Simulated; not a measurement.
# TmCa7F16, PBEsol +U: a self-consistent calculation at fixed positions

Program: an electronic-structure code (development build), plane waves with its own PAW datasets. The cell is a crystal's, with a point defect. It was generated, and needn't be a real material.

## Input

Lengths are in Å, energies in eV and positions fractional. Keys for the starting density, mixing and convergence are left out.

```yaml
crystal:
  lattice:
    - [0.0, 5.50203545, 5.50203545]
    - [5.50203545, 0.0, 5.50203545]
    - [5.50203545, 5.50203545, 0.0]
  atoms:
    - { symbol: Tm, position: [0.0, 0.0, 0.0], spin: 1.0 }
    - { symbol: Ca, position: [0.0, 0.0, 0.5] }
    - { symbol: Ca, position: [0.0, 0.5, 0.0] }
    - { symbol: Ca, position: [0.0, 0.5, 0.5] }
    - { symbol: Ca, position: [0.5, 0.0, 0.0] }
    - { symbol: Ca, position: [0.5, 0.0, 0.5] }
    - { symbol: Ca, position: [0.5, 0.5, 0.0] }
    - { symbol: Ca, position: [0.5, 0.5, 0.5] }
    - { symbol: F, position: [0.124363895, 0.124363895, 0.124363895] }
    - { symbol: F, position: [0.124363895, 0.124363895, 0.626908314] }
    - { symbol: F, position: [0.124363895, 0.626908314, 0.124363895] }
    - { symbol: F, position: [0.125, 0.625, 0.625] }
    - { symbol: F, position: [0.626908314, 0.124363895, 0.124363895] }
    - { symbol: F, position: [0.625, 0.125, 0.625] }
    - { symbol: F, position: [0.625, 0.625, 0.125] }
    - { symbol: F, position: [0.625, 0.625, 0.625] }
    - { symbol: F, position: [0.375, 0.375, 0.375] }
    - { symbol: F, position: [0.375, 0.375, 0.875] }
    - { symbol: F, position: [0.375, 0.875, 0.375] }
    - { symbol: F, position: [0.373091686, 0.875636105, 0.875636105] }
    - { symbol: F, position: [0.875, 0.375, 0.375] }
    - { symbol: F, position: [0.875636105, 0.373091686, 0.875636105] }
    - { symbol: F, position: [0.875636105, 0.875636105, 0.373091686] }
    - { symbol: F, position: [0.875636105, 0.875636105, 0.875636105] }
kpoints:
  mp_grid: { grid: [3, 3, 3], shift: [0.0, 0.0, 0.0] }
magnetization:
  spin_polarized: true
scf:
  occupations: { method: fermi_dirac }
hamiltonian:
  pseudopotentials: { kind: paw }
  xc: pbesol
  hubbard:
    projectors: all-electron-ortho-atomic
    sites: [{ species: Tm, l: f, u_eff: 6.0 }]
basis:
  ecutwfc: 420
```

## Result

- Free energy: -38207.6617 eV per cell, -1591.9859 eV per atom (its zero depends on the PAW datasets)
- Energy extrapolated to zero smearing: -38207.6615 eV per cell
- Valence electrons: 205
- k-points at the start of the run: 4
- Spin: collinear

Electrons near each atom are the smooth valence density's integral over a sphere (radii in Å: Tm 1.40, Ca 1.40, F 0.96). The spheres may overlap, only waves up to 11 Å⁻¹ are summed, and the values aren't ionic charges. The spin moments are the program's own, from other spheres that don't overlap.

| Atom | Electrons | Spin moment, μB |
|---|---|---|
| Tm 1 | 21.09 | 1.00 |
| Ca 2 | 8.49 | 0.00 |
| Ca 3 | 8.49 | 0.00 |
| Ca 4 | 8.49 | 0.00 |
| Ca 5 | 8.49 | 0.00 |
| Ca 6 | 8.49 | 0.00 |
| Ca 7 | 8.49 | 0.00 |
| Ca 8 | 8.47 | 0.00 |
| F 9 | 6.72 | 0.00 |
| F 10 | 6.72 | 0.00 |
| F 11 | 6.72 | 0.00 |
| F 12 | 6.71 | 0.00 |
| F 13 | 6.72 | 0.00 |
| F 14 | 6.71 | 0.00 |
| F 15 | 6.71 | 0.00 |
| F 16 | 6.71 | 0.00 |
| F 17 | 6.71 | 0.00 |
| F 18 | 6.71 | 0.00 |
| F 19 | 6.71 | 0.00 |
| F 20 | 6.72 | 0.00 |
| F 21 | 6.71 | 0.00 |
| F 22 | 6.72 | 0.00 |
| F 23 | 6.72 | 0.00 |
| F 24 | 6.72 | 0.00 |

Eigenvalues of the Hubbard occupation matrices (spin up; spin down):

- Tm 1 4f: 1.00 1.00 1.00 1.00 1.00 1.00 1.00; 0.01 0.99 0.99 0.99 1.00 1.00 1.00

Long-wave Fourier components of the smooth valence density, as its integral over the cell times exp(-iG·r), in electrons:

| h k l | d, Å | Re | Im |
|---|---|---|---|
| 0 0 1 | 6.353 | 12.5 | 0.00 |
| 0 1 0 | 6.353 | 12.5 | 0.00 |
| 1 0 0 | 6.353 | 12.5 | 0.00 |
| 1 1 1 | 6.353 | 12.5 | 0.00 |
| 0 1 1 | 5.502 | 12.5 | 0.00 |
| 1 0 1 | 5.502 | 12.5 | 0.00 |
| 1 1 0 | 5.502 | 12.5 | 0.00 |
| 0 1 -1 | 3.890 | 11.3 | 0.00 |
| 1 0 -1 | 3.890 | 11.3 | 0.00 |
| 1 1 2 | 3.890 | 11.3 | 0.00 |
| 1 2 1 | 3.890 | 11.3 | 0.00 |
| 1 -1 0 | 3.890 | 11.3 | 0.00 |
| 2 1 1 | 3.890 | 11.3 | 0.00 |
| 0 1 2 | 3.318 | 10.8 | 0.00 |

This state isn't known to be the ground state. An open f shell has many self-consistent states, and a run often ends in a higher one.
